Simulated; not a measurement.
# Re15, PBE: a self-consistent calculation at fixed positions

Program: an electronic-structure code (development build), plane waves with its own PAW datasets. The cell is a crystal's, with a point defect. It was generated, and needn't be a real material.

## Input

Lengths are in Å, energies in eV and positions fractional. Keys for the starting density, mixing and convergence are left out.

```yaml
crystal:
  lattice:
    - [1.245265, 2.313871, -4.159643]
    - [-2.648727, 4.569798, -0.080851]
    - [6.69689, 2.253603, 4.274145]
  atoms:
    - { symbol: Re, position: [0.147943, 0.033834, 0.38083] }
    - { symbol: Re, position: [0.127526, 0.563474, 0.414747] }
    - { symbol: Re, position: [0.398057, 0.320771, 0.645848] }
    - { symbol: Re, position: [0.394935, 0.791526, 0.640389] }
    - { symbol: Re, position: [0.647852, 0.040446, 0.88828] }
    - { symbol: Re, position: [0.643969, 0.564804, 0.899192] }
    - { symbol: Re, position: [0.881556, 0.306838, 0.139778] }
    - { symbol: Re, position: [0.885226, 0.797183, 0.151298] }
    - { symbol: Re, position: [0.090445, 0.196079, 0.858757] }
    - { symbol: Re, position: [0.110847, 0.703641, 0.830301] }
    - { symbol: Re, position: [0.338214, 0.439753, 0.106544] }
    - { symbol: Re, position: [0.384764, 0.945859, 0.122337] }
    - { symbol: Re, position: [0.632623, 0.20637, 0.344964] }
    - { symbol: Re, position: [0.613844, 0.673836, 0.358622] }
    - { symbol: Re, position: [0.857949, 0.439755, 0.595599] }
kpoints:
  mp_grid: { grid: [4, 4, 3], shift: [0.0, 0.5, 0.5] }
magnetization:
  spin_polarized: false
scf:
  occupations: { method: fermi_dirac }
  lower_state_search: "off"
hamiltonian:
  pseudopotentials: { kind: paw }
  xc: pbe
basis:
  ecutwfc: 420
```

## Result

- Free energy: -163008.1543 eV per cell, -10867.2103 eV per atom (its zero depends on the PAW datasets)
- Energy extrapolated to zero smearing: -163007.9629 eV per cell
- Valence electrons: 225
- k-points at the start of the run: 24
- Spin: not polarised

Electrons near each atom are the smooth valence density's integral over a sphere (radii in Å: Re 1.40). The spheres may overlap, only waves up to 11 Å⁻¹ are summed, and the values aren't ionic charges.

| Atom | Electrons |
|---|---|
| Re 1 | 14.55 |
| Re 2 | 14.61 |
| Re 3 | 14.46 |
| Re 4 | 14.57 |
| Re 5 | 14.43 |
| Re 6 | 14.62 |
| Re 7 | 14.73 |
| Re 8 | 14.76 |
| Re 9 | 14.43 |
| Re 10 | 14.52 |
| Re 11 | 14.51 |
| Re 12 | 14.70 |
| Re 13 | 14.76 |
| Re 14 | 14.77 |
| Re 15 | 14.60 |

Long-wave Fourier components of the smooth valence density, as its integral over the cell times exp(-iG·r), in electrons:

| h k l | d, Å | Re | Im |
|---|---|---|---|
| 0 0 1 | 8.113 | 7.58 | -9.25 |
| 0 1 0 | 4.989 | -14.1 | -0.71 |
| 1 0 0 | 4.697 | -5.71 | -3.69 |
| 0 1 -1 | 4.580 | 11.9 | 7.21 |
| 1 0 -1 | 4.166 | -6.49 | 11.1 |
| 0 0 2 | 4.057 | -6.69 | 8.14 |
| 1 1 0 | 4.030 | -0.50 | -10.6 |
| 0 1 1 | 3.982 | 11.1 | -7.88 |
| 1 0 1 | 3.971 | 10.2 | 5.12 |
| 1 1 -1 | 3.887 | -5.27 | 6.58 |
| 0 1 -2 | 3.419 | -4.38 | -12.9 |
| 1 1 1 | 3.384 | -0.49 | 5.51 |
| 1 0 -2 | 3.157 | 8.73 | -8.01 |
| 1 1 -2 | 3.144 | -1.08 | -11.1 |

This state isn't known to be the ground state.
